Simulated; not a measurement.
# As2O6Ba6B2, PBE: a self-consistent calculation at fixed positions

Program: an electronic-structure code (development build), plane waves with its own PAW datasets. The cell is strained, with displaced atoms. It was generated, and needn't be a real material.

## Input

Lengths are in Å, energies in eV and positions fractional. Keys for the starting density, mixing and convergence are left out.

```yaml
crystal:
  lattice:
    - [5.537418, -0.026918, -0.002768]
    - [-2.792021, 4.84838, -0.012281]
    - [-0.006812, -0.038837, 13.387474]
  atoms:
    - { symbol: As, position: [0.001405, 0.00363, 0.004562] }
    - { symbol: As, position: [0.005467, 0.98989, 0.501378] }
    - { symbol: O, position: [0.508256, 0.036479, 0.250189] }
    - { symbol: O, position: [0.480268, 0.531636, 0.749898] }
    - { symbol: O, position: [0.955985, 0.481481, 0.251539] }
    - { symbol: O, position: [0.475234, 0.969333, 0.755956] }
    - { symbol: O, position: [0.534211, 0.467864, 0.257295] }
    - { symbol: O, position: [0.052466, 0.529953, 0.748997] }
    - { symbol: Ba, position: [0.334809, 0.642293, 0.104044] }
    - { symbol: Ba, position: [0.675908, 0.325324, 0.594948] }
    - { symbol: Ba, position: [0.323138, 0.651413, 0.403527] }
    - { symbol: Ba, position: [0.652544, 0.327125, 0.896853] }
    - { symbol: B, position: [0.330827, 0.672373, 0.753388] }
    - { symbol: B, position: [0.672553, 0.339369, 0.245864] }
    - { symbol: Ba, position: [0.00963, 0.997092, 0.249565] }
    - { symbol: Ba, position: [0.999193, 0.992786, 0.748303] }
kpoints:
  mp_grid: { grid: [4, 4, 2], shift: [0.0, 0.0, 0.0] }
magnetization:
  spin_polarized: false
scf:
  occupations: { method: fermi_dirac }
  lower_state_search: "off"
hamiltonian:
  pseudopotentials: { kind: paw }
  xc: pbe
basis:
  ecutwfc: 420
```

## Result

- Free energy: -49147.2081 eV per cell, -3071.7005 eV per atom (its zero depends on the PAW datasets)
- Energy extrapolated to zero smearing: -49147.2077 eV per cell
- Valence electrons: 132
- k-points at the start of the run: 20
- Spin: not polarised

Electrons near each atom are the smooth valence density's integral over a sphere (radii in Å: As 1.40, O 0.95, Ba 1.40, B 1.15). The spheres may overlap, only waves up to 11 Å⁻¹ are summed, and the values aren't ionic charges.

| Atom | Electrons |
|---|---|
| As 1 | 14.04 |
| As 2 | 14.06 |
| O 3 | 5.78 |
| O 4 | 5.83 |
| O 5 | 5.88 |
| O 6 | 5.82 |
| O 7 | 5.94 |
| O 8 | 5.89 |
| Ba 9 | 7.38 |
| Ba 10 | 7.36 |
| Ba 11 | 7.37 |
| Ba 12 | 7.39 |
| B 13 | 5.23 |
| B 14 | 5.49 |
| Ba 15 | 7.43 |
| Ba 16 | 7.43 |

Long-wave Fourier components of the smooth valence density, as the integral over the cell of the density times exp(-iG·r), in electrons:

| h k l | d, Å | Re | Im |
|---|---|---|---|
| 0 0 1 | 13.387 | -0.61 | -0.42 |
| 0 0 2 | 6.694 | -17.5 | -0.23 |
| 0 1 0 | 4.835 | 12.4 | 0.04 |
| 1 -1 0 | 4.825 | 13.1 | -2.49 |
| 1 0 0 | 4.785 | 12.9 | -1.52 |
| 0 1 -1 | 4.556 | -1.84 | -2.09 |
| 1 -1 1 | 4.542 | 3.07 | 0.46 |
| 0 1 1 | 4.539 | 2.55 | -0.20 |
| 1 -1 -1 | 4.537 | -1.13 | 2.30 |
| 1 0 -1 | 4.511 | 2.03 | 0.64 |
| 1 0 1 | 4.501 | -3.74 | -0.54 |
| 0 0 3 | 4.462 | -1.37 | -0.67 |
| 0 1 -2 | 3.930 | 22.1 | 0.46 |
| 1 -1 2 | 3.918 | 24.2 | 0.03 |

This state isn't known to be the ground state.
